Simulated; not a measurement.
# ReK4Br12, r2SCAN: a self-consistent calculation at fixed positions

Program: an electronic-structure code (development build), plane waves with its own PAW datasets. The cell is a crystal's, with a point defect. It was generated, and needn't be a real material.

## Input

Lengths are in Å, energies in eV and positions fractional. Keys for the starting density, mixing and convergence are left out.

```yaml
crystal:
  lattice:
    - [-5.328656, 10.023212, 5.139168]
    - [4.98206, -0.007984, 4.808541]
    - [4.996697, 4.856937, -0.022622]
  atoms:
    - { symbol: Re, position: [0.000737, 0.004243, 0.996652], spin: 2.0 }
    - { symbol: K, position: [0.114967, 0.38619, 0.236639] }
    - { symbol: K, position: [0.615862, 0.85137, 0.2731] }
    - { symbol: K, position: [0.36697, 0.136999, 0.756478] }
    - { symbol: K, position: [0.872092, 0.634388, 0.746042] }
    - { symbol: Br, position: [0.382763, 0.619205, 0.249613] }
    - { symbol: Br, position: [0.883788, 0.135917, 0.245055] }
    - { symbol: Br, position: [0.113677, 0.879834, 0.253814] }
    - { symbol: Br, position: [0.619607, 0.367608, 0.22559] }
    - { symbol: Br, position: [0.129933, 0.869282, 0.760511] }
    - { symbol: Br, position: [0.616137, 0.410887, 0.764788] }
    - { symbol: Br, position: [0.392319, 0.610313, 0.749084] }
    - { symbol: Br, position: [0.892205, 0.110436, 0.760602] }
    - { symbol: Br, position: [0.118279, 0.3471, 0.755622] }
    - { symbol: Br, position: [0.617521, 0.861162, 0.743142] }
    - { symbol: Br, position: [0.396539, 0.143687, 0.224189] }
    - { symbol: Br, position: [0.881434, 0.653797, 0.242271] }
kpoints:
  mp_grid: { grid: [2, 3, 3], shift: [0.0, 0.5, 0.0] }
magnetization:
  spin_polarized: true
scf:
  occupations: { method: fermi_dirac }
hamiltonian:
  pseudopotentials: { kind: paw }
  xc: r2scan
basis:
  ecutwfc: 500
```

## Result

- Free energy: -50578.8584 eV per cell, -2975.2270 eV per atom (its zero depends on the PAW datasets)
- Energy extrapolated to zero smearing: -50578.7160 eV per cell
- Valence electrons: 135
- k-points at the start of the run: 10
- Spin: collinear
- Total spin moment of the cell: about -0.8 μB

Electrons near each atom are the smooth valence density's integral over a sphere (radii in Å: Re 1.40, K 1.40, Br 1.40). The spheres may overlap, only waves up to 11 Å⁻¹ are summed, and the values aren't ionic charges. The spin moments are the program's own, from other spheres that don't overlap.

| Atom | Electrons | Spin moment, μB |
|---|---|---|
| Re 1 | 14.08 | 1.38 |
| K 2 | 7.81 | 0.01 |
| K 3 | 7.82 | 0.00 |
| K 4 | 7.81 | 0.00 |
| K 5 | 7.81 | 0.01 |
| Br 6 | 5.95 | -0.44 |
| Br 7 | 6.17 | 0.01 |
| Br 8 | 6.26 | 0.04 |
| Br 9 | 5.92 | -0.53 |
| Br 10 | 6.16 | 0.01 |
| Br 11 | 5.95 | -0.51 |
| Br 12 | 5.93 | -0.53 |
| Br 13 | 6.38 | 0.07 |
| Br 14 | 6.35 | 0.06 |
| Br 15 | 5.93 | -0.52 |
| Br 16 | 5.91 | -0.58 |
| Br 17 | 6.32 | 0.05 |

Long-wave Fourier components of the smooth valence density, as its integral over the cell times exp(-iG·r), in electrons:

| h k l | d, Å | Re | Im |
|---|---|---|---|
| 1 0 0 | 11.853 | 13.7 | -0.04 |
| 0 1 1 | 5.985 | 11.3 | -3.23 |
| 2 0 0 | 5.927 | 21.2 | -0.44 |
| 1 0 1 | 5.886 | 13.9 | -1.01 |
| 0 1 0 | 5.844 | 10.8 | 1.09 |
| 0 0 1 | 5.692 | 15.1 | 0.34 |
| 1 -1 0 | 5.668 | 19.3 | 0.30 |
| 1 1 1 | 5.662 | 17.1 | -0.21 |
| 1 -1 -1 | 5.072 | 4.42 | -6.90 |
| 2 0 1 | 4.933 | 4.84 | -2.39 |
| 1 1 0 | 4.899 | 4.80 | -1.74 |
| 1 0 -1 | 4.607 | 10.7 | -1.13 |
| 2 -1 0 | 4.603 | 9.55 | 1.66 |
| 2 1 1 | 4.531 | 10.1 | 0.85 |

This state isn't known to be the ground state.
